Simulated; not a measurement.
# Br4Rb2I2Pd, PBE: a self-consistent calculation at fixed positions

Program: an electronic-structure code (development build), plane waves with its own PAW datasets. The cell is strained, with displaced atoms. It was generated, and needn't be a real material.

## Input

Lengths are in Å, energies in eV and positions fractional. Keys for the starting density, mixing and convergence are left out.

```yaml
crystal:
  lattice:
    - [-4.337746, 3.989108, 4.341132]
    - [4.313317, -4.334195, 4.640006]
    - [4.269738, 4.266187, -4.662775]
  atoms:
    - { symbol: Br, position: [0.188435, 0.193167, 0.393776] }
    - { symbol: Br, position: [0.214624, 0.797109, 0.001969] }
    - { symbol: Br, position: [0.812263, 0.802225, 0.596142] }
    - { symbol: Br, position: [0.795844, 0.211092, 0.009849] }
    - { symbol: Rb, position: [0.262707, 0.75825, 0.50647] }
    - { symbol: Rb, position: [0.755553, 0.255276, 0.500859] }
    - { symbol: I, position: [0.347423, 0.363233, 0.993325] }
    - { symbol: I, position: [0.636422, 0.637919, 0.985348] }
    - { symbol: Pd, position: [0.992868, 0.995521, 0.992374] }
kpoints:
  mp_grid: { grid: [3, 3, 3], shift: [0.0, 0.5, 0.5] }
magnetization:
  spin_polarized: false
scf:
  occupations: { method: fermi_dirac }
  lower_state_search: "off"
hamiltonian:
  pseudopotentials: { kind: paw }
  xc: pbe
basis:
  ecutwfc: 420
```

## Result

- Free energy: -39673.8282 eV per cell, -4408.2031 eV per atom (its zero depends on the PAW datasets)
- Energy extrapolated to zero smearing: -39673.8276 eV per cell
- Valence electrons: 98
- k-points at the start of the run: 14
- Spin: not polarised

Electrons near each atom are the smooth valence density's integral over a sphere (radii in Å: Br 1.40, Rb 1.40, I 1.40, Pd 1.40). The spheres may overlap, only waves up to 11 Å⁻¹ are summed, and the values aren't ionic charges.

| Atom | Electrons |
|---|---|
| Br 1 | 6.14 |
| Br 2 | 6.06 |
| Br 3 | 6.16 |
| Br 4 | 6.08 |
| Rb 5 | 7.43 |
| Rb 6 | 7.43 |
| I 7 | 15.11 |
| I 8 | 15.11 |
| Pd 9 | 17.39 |

Long-wave Fourier components of the smooth valence density, as its integral over the cell times exp(-iG·r), in electrons:

| h k l | d, Å | Re | Im |
|---|---|---|---|
| 0 1 -1 | 6.312 | 4.25 | 0.99 |
| 1 0 -1 | 6.218 | 3.97 | 0.14 |
| 0 1 0 | 6.178 | 3.91 | 0.49 |
| 1 -1 0 | 5.992 | 32.5 | 1.94 |
| 0 0 1 | 5.894 | 33.1 | 2.32 |
| 1 0 0 | 5.843 | 4.72 | -0.29 |
| 1 1 -1 | 4.480 | 15.4 | 1.04 |
| 1 -1 -1 | 4.291 | 35.7 | -0.55 |
| 1 -1 1 | 4.118 | 35.7 | 3.73 |
| 0 2 -1 | 3.681 | 20.5 | -0.14 |
| 1 1 -2 | 3.674 | 18.8 | 0.10 |
| 1 -2 0 | 3.562 | -5.84 | -1.24 |
| 1 0 -2 | 3.535 | -4.31 | 0.88 |
| 1 -2 1 | 3.535 | -5.37 | -1.31 |

This state isn't known to be the ground state.
